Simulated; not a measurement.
# SrTl3, r2SCAN: a self-consistent calculation at fixed positions

Program: an electronic-structure code (development build), plane waves with its own PAW datasets. The cell is a known structure type with other elements put in, at an estimated volume. It was generated, and needn't be a real material.

## Input

Lengths are in Å, energies in eV and positions fractional. Keys for the starting density, mixing and convergence are left out.

```yaml
crystal:
  lattice:
    - [4.899435, 0.0, 0.0]
    - [0.0, 4.899435, 0.0]
    - [0.0, 0.0, 4.957656]
  atoms:
    - { symbol: Sr, position: [0.0, 0.0, 0.0] }
    - { symbol: Tl, position: [0.5, 0.5, 0.0] }
    - { symbol: Tl, position: [0.0, 0.5, 0.5] }
    - { symbol: Tl, position: [0.5, 0.0, 0.5] }
kpoints:
  mp_grid: { grid: [4, 4, 4], shift: [0.5, 0.5, 0.0] }
magnetization:
  spin_polarized: false
scf:
  occupations: { method: fermi_dirac, width: 0.0742 }
  lower_state_search: "off"
hamiltonian:
  pseudopotentials: { kind: paw }
  xc: r2scan
basis:
  ecutwfc: 500
```

## Result

- Free energy: -37932.0569 eV per cell, -9483.0142 eV per atom (its zero depends on the PAW datasets)
- Energy extrapolated to zero smearing: -37932.0266 eV per cell
- Valence electrons: 49
- k-points at the start of the run: 9
- Spin: not polarised

Electrons near each atom are the smooth valence density's integral over a sphere (radii in Å: Sr 1.40, Tl 1.40). The spheres may overlap, only waves up to 11 Å⁻¹ are summed, and the values aren't ionic charges.

| Atom | Electrons |
|---|---|
| Sr 1 | 8.04 |
| Tl 2 | 11.30 |
| Tl 3 | 11.29 |
| Tl 4 | 11.29 |

Long-wave Fourier components of the smooth valence density, as its integral over the cell times exp(-iG·r), in electrons:

| h k l | d, Å | Re | Im |
|---|---|---|---|
| 0 0 1 | 4.958 | -2.97 | 0.00 |
| 0 1 0 | 4.899 | -3.01 | 0.00 |
| 1 0 0 | 4.899 | -3.01 | 0.00 |
| 0 1 1 | 3.485 | -2.66 | 0.00 |
| 0 1 -1 | 3.485 | -2.66 | 0.00 |
| 1 0 1 | 3.485 | -2.66 | 0.00 |
| 1 0 -1 | 3.485 | -2.66 | 0.00 |
| 1 1 0 | 3.464 | -2.66 | 0.00 |
| 1 -1 0 | 3.464 | -2.66 | 0.00 |
| 1 1 1 | 2.840 | 23.7 | 0.00 |
| 1 1 -1 | 2.840 | 23.7 | 0.00 |
| 1 -1 1 | 2.840 | 23.7 | 0.00 |
| 1 -1 -1 | 2.840 | 23.7 | 0.00 |
| 0 0 2 | 2.479 | 19.9 | 0.00 |

This state isn't known to be the ground state.
